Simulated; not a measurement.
# P2I, a composed functional: a self-consistent calculation at fixed positions

Program: an electronic-structure code (development build), plane waves with its own PAW datasets. The cell is a known structure type with other elements put in, at an estimated volume. It was generated, and needn't be a real material.

## Input

Lengths are in Å, energies in eV and positions fractional. Keys for the starting density, mixing and convergence are left out.

```yaml
crystal:
  lattice:
    - [2.070314, 3.585888, 0.0]
    - [-2.070314, 3.585888, 0.0]
    - [0.0, 0.0, 5.200314]
  atoms:
    - { symbol: P, position: [0.3333, 0.3334, 0.5] }
    - { symbol: P, position: [0.6666, 0.6667, 0.5] }
    - { symbol: I, position: [0.0, 0.0, 0.0] }
kpoints:
  mp_grid: { grid: [5, 5, 4], shift: [0.0, 0.0, 0.5] }
magnetization:
  spin_polarized: false
scf:
  occupations: { method: fermi_dirac }
  lower_state_search: "off"
hamiltonian:
  pseudopotentials: { kind: paw }
  xc: { exchange: { b88: 0.3, rpbe: 0.7 }, correlation: pbe }
basis:
  ecutwfc: 420
```

## Result

- Free energy: -9041.6175 eV per cell, -3013.8725 eV per atom (its zero depends on the PAW datasets)
- Energy extrapolated to zero smearing: -9041.5840 eV per cell
- Valence electrons: 27
- k-points at the start of the run: 18
- Spin: not polarised

Electrons near each atom are the smooth valence density's integral over a sphere (radii in Å: P 1.39, I 1.40). The spheres may overlap, only waves up to 11 Å⁻¹ are summed, and the values aren't ionic charges.

| Atom | Electrons |
|---|---|
| P 1 | 4.27 |
| P 2 | 4.27 |
| I 3 | 14.97 |

Long-wave Fourier components of the smooth valence density, as its integral over the cell times exp(-iG·r), in electrons:

| h k l | d, Å | Re | Im |
|---|---|---|---|
| 0 0 1 | 5.200 | 7.14 | 0.00 |
| 1 0 0 | 3.586 | 9.20 | 0.00 |
| 0 1 0 | 3.586 | 9.20 | 0.00 |
| 1 1 0 | 3.586 | 9.20 | 0.00 |
| 1 0 1 | 2.952 | 11.6 | 0.00 |
| 1 0 -1 | 2.952 | 11.6 | 0.00 |
| 0 1 1 | 2.952 | 11.6 | 0.00 |
| 0 1 -1 | 2.952 | 11.6 | 0.00 |
| 1 1 1 | 2.952 | 11.6 | 0.00 |
| 1 1 -1 | 2.952 | 11.6 | 0.00 |
| 0 0 2 | 2.600 | 11.1 | 0.00 |
| 1 0 2 | 2.105 | 6.42 | 0.00 |
| 1 0 -2 | 2.105 | 6.42 | 0.00 |
| 0 1 2 | 2.105 | 6.42 | 0.00 |

This state isn't known to be the ground state.
